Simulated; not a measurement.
# Ho2Ag2Ga6, PBE: a self-consistent calculation at fixed positions

Program: an electronic-structure code (development build), plane waves with its own PAW datasets. The cell is a known structure type with other elements put in, at an estimated volume. It was generated, and needn't be a real material.

## Input

Lengths are in Å, energies in eV and positions fractional. Keys for the starting density, mixing and convergence are left out.

```yaml
crystal:
  lattice:
    - [0.0, 8.48673351, 0.0]
    - [4.24336675, 0.0, 0.0]
    - [2.12168387, 2.12168387, -5.25417608]
  atoms:
    - { symbol: Ho, position: [0.28455, 0.5691, 0.8618], spin: 4.0 }
    - { symbol: Ho, position: [0.78455, 0.5691, 0.8618], spin: 4.0 }
    - { symbol: Ag, position: [0.09225, 0.1845, 0.631] }
    - { symbol: Ag, position: [0.59225, 0.1845, 0.631] }
    - { symbol: Ga, position: [0.4786, 0.9572, 0.0856] }
    - { symbol: Ga, position: [0.9786, 0.9572, 0.0856] }
    - { symbol: Ga, position: [0.40975, 0.3195, 0.361] }
    - { symbol: Ga, position: [0.90975, 0.3195, 0.361] }
    - { symbol: Ga, position: [0.15975, 0.8195, 0.361] }
    - { symbol: Ga, position: [0.65975, 0.8195, 0.361] }
kpoints:
  mp_grid: { grid: [3, 5, 4], shift: [0.5, 0.0, 0.5] }
magnetization:
  spin_polarized: true
scf:
  occupations: { method: fermi_dirac }
hamiltonian:
  pseudopotentials: { kind: paw }
  xc: pbe
basis:
  ecutwfc: 420
```

## Result

- Free energy: -60521.4108 eV per cell, -6052.1411 eV per atom (its zero depends on the PAW datasets)
- Energy extrapolated to zero smearing: -60521.2805 eV per cell
- Valence electrons: 158
- k-points at the start of the run: 30 (the crystal's symmetry wasn't imposed)
- Spin: collinear
- Total spin moment of the cell: about 7.1 μB

Electrons near each atom are the smooth valence density's integral over a sphere (radii in Å: Ho 1.40, Ag 1.40, Ga 1.40). The spheres may overlap, only waves up to 11 Å⁻¹ are summed, and the values aren't ionic charges. The spin moments are the program's own, from other spheres that don't overlap.

| Atom | Electrons | Spin moment, μB |
|---|---|---|
| Ho 1 | 18.81 | 3.52 |
| Ho 2 | 18.81 | 3.52 |
| Ag 3 | 18.48 | 0.00 |
| Ag 4 | 18.48 | 0.00 |
| Ga 5 | 12.41 | 0.00 |
| Ga 6 | 12.41 | 0.00 |
| Ga 7 | 12.18 | 0.00 |
| Ga 8 | 12.18 | 0.00 |
| Ga 9 | 12.19 | 0.00 |
| Ga 10 | 12.19 | 0.00 |

Long-wave Fourier components of the smooth valence density, as its integral over the cell times exp(-iG·r), in electrons:

| h k l | d, Å | Re | Im |
|---|---|---|---|
| 0 0 1 | 5.254 | -9.10 | 4.82 |
| 2 0 1 | 3.935 | 3.23 | 8.39 |
| 0 1 1 | 3.935 | 3.20 | 8.37 |
| 2 0 0 | 3.935 | 3.22 | -8.39 |
| 0 1 0 | 3.935 | 3.20 | -8.37 |
| 2 -1 0 | 3.001 | 33.9 | 0.00 |
| 2 1 1 | 3.001 | 33.9 | 0.00 |
| 2 0 2 | 2.701 | -16.7 | -44.2 |
| 0 1 2 | 2.701 | -16.7 | -44.1 |
| 2 0 -1 | 2.701 | -16.7 | 44.1 |
| 0 1 -1 | 2.701 | -16.7 | 44.1 |
| 0 0 2 | 2.627 | -3.66 | 19.8 |
| 2 1 2 | 2.606 | 36.3 | 52.0 |
| 2 -1 -1 | 2.606 | 36.3 | -52.0 |

This state isn't known to be the ground state. An open f shell has many self-consistent states, and a run often ends in a higher one.
